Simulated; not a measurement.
# Sc5AuPd3Si6, a composed functional: a self-consistent calculation at fixed positions

Program: an electronic-structure code (development build), plane waves with its own PAW datasets. The cell is a crystal's, with a point defect. It was generated, and needn't be a real material.

## Input

Lengths are in Å, energies in eV and positions fractional. Keys for the starting density, mixing and convergence are left out.

```yaml
crystal:
  lattice:
    - [-1.986766, 4.725948, 6.591344]
    - [3.991079, 0.010287, -0.002093]
    - [2.011237, 4.740796, -6.594622]
  atoms:
    - { symbol: Sc, position: [0.988225, 0.976113, 0.995293] }
    - { symbol: Sc, position: [0.273201, 0.273196, 0.728416] }
    - { symbol: Sc, position: [0.720397, 0.731905, 0.266851] }
    - { symbol: Sc, position: [0.677933, 0.487161, 0.662651] }
    - { symbol: Sc, position: [0.334019, 0.505693, 0.337841] }
    - { symbol: Au, position: [0.441049, 0.179342, 0.101669] }
    - { symbol: Pd, position: [0.892846, 0.17977, 0.555406] }
    - { symbol: Pd, position: [0.564118, 0.828141, 0.89227] }
    - { symbol: Pd, position: [0.105549, 0.838332, 0.438741] }
    - { symbol: Si, position: [0.73204, 0.386895, 0.025126] }
    - { symbol: Si, position: [0.979868, 0.352978, 0.26231] }
    - { symbol: Si, position: [0.261698, 0.662839, 0.969487] }
    - { symbol: Si, position: [0.019097, 0.666211, 0.731309] }
    - { symbol: Si, position: [0.415486, 0.899797, 0.585879] }
    - { symbol: Si, position: [0.586817, 0.086072, 0.415716] }
kpoints:
  mp_grid: { grid: [3, 5, 3], shift: [0.5, 0.5, 0.5] }
magnetization:
  spin_polarized: false
scf:
  occupations: { method: fermi_dirac }
  lower_state_search: "off"
hamiltonian:
  pseudopotentials: { kind: paw }
  xc: { exchange: r2scan, correlation: pbesol }
basis:
  ecutwfc: 500
```

## Result

- Free energy: -48740.6111 eV per cell, -3249.3741 eV per atom (its zero depends on the PAW datasets)
- Energy extrapolated to zero smearing: -48740.5329 eV per cell
- Valence electrons: 152
- k-points at the start of the run: 23
- Spin: not polarised

Electrons near each atom are the smooth valence density's integral over a sphere (radii in Å: Sc 1.40, Au 1.40, Pd 1.40, Si 1.40). The spheres may overlap, only waves up to 11 Å⁻¹ are summed, and the values aren't ionic charges.

| Atom | Electrons |
|---|---|
| Sc 1 | 9.36 |
| Sc 2 | 9.60 |
| Sc 3 | 9.62 |
| Sc 4 | 9.61 |
| Sc 5 | 9.61 |
| Au 6 | 18.18 |
| Pd 7 | 17.59 |
| Pd 8 | 17.61 |
| Pd 9 | 17.55 |
| Si 10 | 3.78 |
| Si 11 | 3.66 |
| Si 12 | 3.71 |
| Si 13 | 3.72 |
| Si 14 | 3.95 |
| Si 15 | 3.99 |

Long-wave Fourier components of the smooth valence density, as its integral over the cell times exp(-iG·r), in electrons:

| h k l | d, Å | Re | Im |
|---|---|---|---|
| 0 0 1 | 7.692 | -6.91 | -0.12 |
| 1 0 0 | 7.687 | -7.91 | 1.45 |
| 1 0 -1 | 6.592 | -23.2 | -0.09 |
| 1 0 1 | 4.733 | -35.6 | 1.15 |
| 1 0 -2 | 3.987 | 7.96 | -0.12 |
| 2 0 -1 | 3.985 | 10.7 | 1.58 |
| 0 0 2 | 3.846 | 15.0 | 0.73 |
| 2 0 0 | 3.844 | 12.6 | 0.65 |
| 1 -1 -1 | 3.821 | 17.7 | -0.39 |
| 0 1 0 | 3.819 | 14.4 | 0.24 |
| 0 1 1 | 3.684 | 12.7 | 1.77 |
| 1 -1 0 | 3.671 | 13.2 | -1.37 |
| 2 0 -2 | 3.296 | 0.54 | 1.16 |
| 1 -1 -2 | 3.218 | 5.58 | -2.77 |

This state isn't known to be the ground state.
